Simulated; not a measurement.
# NDy, LDA with spin-orbit coupling: a self-consistent calculation at fixed positions

Program: an electronic-structure code (development build), plane waves with its own PAW datasets. The cell is a known structure type with other elements put in, at an estimated volume. It was generated, and needn't be a real material.

## Input

Lengths are in Å, energies in eV and positions fractional. Keys for the starting density, mixing and convergence are left out.

```yaml
crystal:
  lattice:
    - [0.0, 2.549027, 2.549027]
    - [2.549027, 0.0, 2.549027]
    - [2.549027, 2.549027, 0.0]
  atoms:
    - { symbol: "N", position: [0.0, 0.0, 0.0] }
    - { symbol: Dy, position: [0.5, 0.5, 0.5], spin: 5, spin_axis: [0.0, 0.70711, 0.70711] }
kpoints:
  mp_grid: { grid: [6, 6, 6], shift: [0.0, 0.0, 0.0] }
magnetization:
  noncollinear: true
  spin_orbit: true
scf:
  occupations: { method: fermi_dirac, width: 0.1275 }
hamiltonian:
  pseudopotentials: { kind: paw_fr }
  xc: lda
basis:
  ecutwfc: 420
```

## Result

- Free energy: -10779.1809 eV per cell, -5389.5904 eV per atom (its zero depends on the PAW datasets)
- Energy extrapolated to zero smearing: -10779.0009 eV per cell
- Valence electrons: 25
- k-points at the start of the run: 46
- Spin: spinor wavefunctions
- Total spin moment of the cell: about (0.0, 3.5, 3.5) μB

Electrons near each atom are the smooth valence density's integral over a sphere (radii in Å: N 1.02, Dy 1.40). The spheres may overlap, only waves up to 11 Å⁻¹ are summed, and the values aren't ionic charges. The spin moments are the program's own, under a smooth weight round each atom that overlaps its neighbours', so an atom can show some of a neighbour's spin and they needn't add up to the total.

| Atom | Electrons | Spin moment (x, y, z), μB |
|---|---|---|
| N 1 | 4.67 | 0.00, 0.08, 0.08 |
| Dy 2 | 17.75 | 0.00, 3.28, 3.28 |

Long-wave Fourier components of the smooth valence density, as its integral over the cell times exp(-iG·r), in electrons:

| h k l | d, Å | Re | Im |
|---|---|---|---|
| 0 0 1 | 2.943 | -8.95 | 0.00 |
| 0 1 0 | 2.943 | -8.95 | 0.00 |
| 1 0 0 | 2.943 | -8.95 | 0.00 |
| 1 1 1 | 2.943 | -8.95 | 0.00 |
| 0 1 1 | 2.549 | 14.0 | 0.00 |
| 1 0 1 | 2.549 | 14.0 | 0.00 |
| 1 1 0 | 2.549 | 14.0 | 0.00 |
| 0 1 -1 | 1.802 | 8.97 | 0.00 |
| 1 0 -1 | 1.802 | 8.97 | 0.00 |
| 1 1 2 | 1.802 | 8.97 | 0.00 |
| 1 2 1 | 1.802 | 8.97 | 0.00 |
| 1 -1 0 | 1.802 | 8.97 | 0.00 |
| 2 1 1 | 1.802 | 8.99 | 0.00 |
| 0 1 2 | 1.537 | -4.66 | 0.00 |

This state isn't known to be the ground state. An open f shell has many self-consistent states, and a run often ends in a higher one.
